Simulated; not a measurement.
# Co3YbB2, PBE with spin-orbit coupling: a self-consistent calculation at fixed positions

Program: an electronic-structure code (development build), plane waves with its own PAW datasets. The cell is strained, with displaced atoms. It was generated, and needn't be a real material.

## Input

Lengths are in Å, energies in eV and positions fractional. Keys for the starting density, mixing and convergence are left out.

```yaml
crystal:
  lattice:
    - [4.884257, 0.008709, 0.036666]
    - [-2.434586, 4.24767, 0.012021]
    - [0.022213, 0.021233, 2.909334]
  atoms:
    - { symbol: Co, position: [0.488045, 0.987188, 0.51447], spin: 3, spin_axis: [0.00763, 0.0073, 0.99994] }
    - { symbol: Co, position: [0.451589, 0.47186, 0.537583], spin: 3, spin_axis: [0.00763, 0.0073, 0.99994] }
    - { symbol: Co, position: [0.978869, 0.51086, 0.552884], spin: 3, spin_axis: [0.00763, 0.0073, 0.99994] }
    - { symbol: Yb, position: [0.988914, 0.995347, 0.002139], spin: 1, spin_axis: [0.00763, 0.0073, 0.99994] }
    - { symbol: B, position: [0.350597, 0.67028, 0.991783] }
    - { symbol: B, position: [0.669454, 0.319591, 0.985789] }
kpoints:
  mp_grid: { grid: [4, 4, 6], shift: [0.0, 0.5, 0.0] }
magnetization:
  noncollinear: true
  spin_orbit: true
scf:
  occupations: { method: fermi_dirac, width: 0.0952 }
hamiltonian:
  pseudopotentials: { kind: paw_fr }
  xc: pbe
basis:
  ecutwfc: 420
```

## Result

- Free energy: -29503.7824 eV per cell, -4917.2971 eV per atom (its zero depends on the PAW datasets)
- Energy extrapolated to zero smearing: -29503.6636 eV per cell
- Valence electrons: 81
- k-points at the start of the run: 96
- Spin: spinor wavefunctions
- Total spin moment of the cell: about (0.0, 0.0, 0.0) μB

Electrons near each atom are the smooth valence density's integral over a sphere (radii in Å: Co 1.39, Yb 1.40, B 1.15). The spheres may overlap, only waves up to 11 Å⁻¹ are summed, and the values aren't ionic charges. The spin moments are the program's own, under a smooth weight round each atom that overlaps its neighbours', so an atom can show some of a neighbour's spin and they needn't add up to the total.

| Atom | Electrons | Spin moment (x, y, z), μB |
|---|---|---|
| Co 1 | 17.71 | 0.00, 0.00, 0.00 |
| Co 2 | 17.68 | 0.00, 0.00, 0.00 |
| Co 3 | 17.64 | 0.00, 0.00, 0.01 |
| Yb 4 | 22.33 | 0.00, 0.00, 0.02 |
| B 5 | 3.42 | 0.00, 0.00, 0.00 |
| B 6 | 3.36 | 0.00, 0.00, 0.00 |

Long-wave Fourier components of the smooth valence density, as its integral over the cell times exp(-iG·r), in electrons:

| h k l | d, Å | Re | Im |
|---|---|---|---|
| 0 1 0 | 4.252 | 3.27 | 0.12 |
| 1 0 0 | 4.241 | 3.24 | -2.01 |
| 1 -1 0 | 4.229 | 3.00 | 0.03 |
| 0 0 1 | 2.909 | -17.4 | 8.17 |
| 1 1 0 | 2.455 | 3.66 | 3.98 |
| 1 -2 0 | 2.448 | 4.45 | 4.36 |
| 2 -1 0 | 2.442 | 6.30 | -6.40 |
| 1 0 1 | 2.422 | 24.4 | 3.55 |
| 0 1 1 | 2.417 | 23.5 | -4.79 |
| 1 -1 1 | 2.403 | 24.1 | -0.95 |
| 1 -1 -1 | 2.390 | 23.1 | 3.56 |
| 0 1 -1 | 2.385 | 22.9 | 6.10 |
| 1 0 -1 | 2.377 | 23.3 | 3.83 |
| 0 2 0 | 2.126 | 41.0 | 4.41 |

This state isn't known to be the ground state.
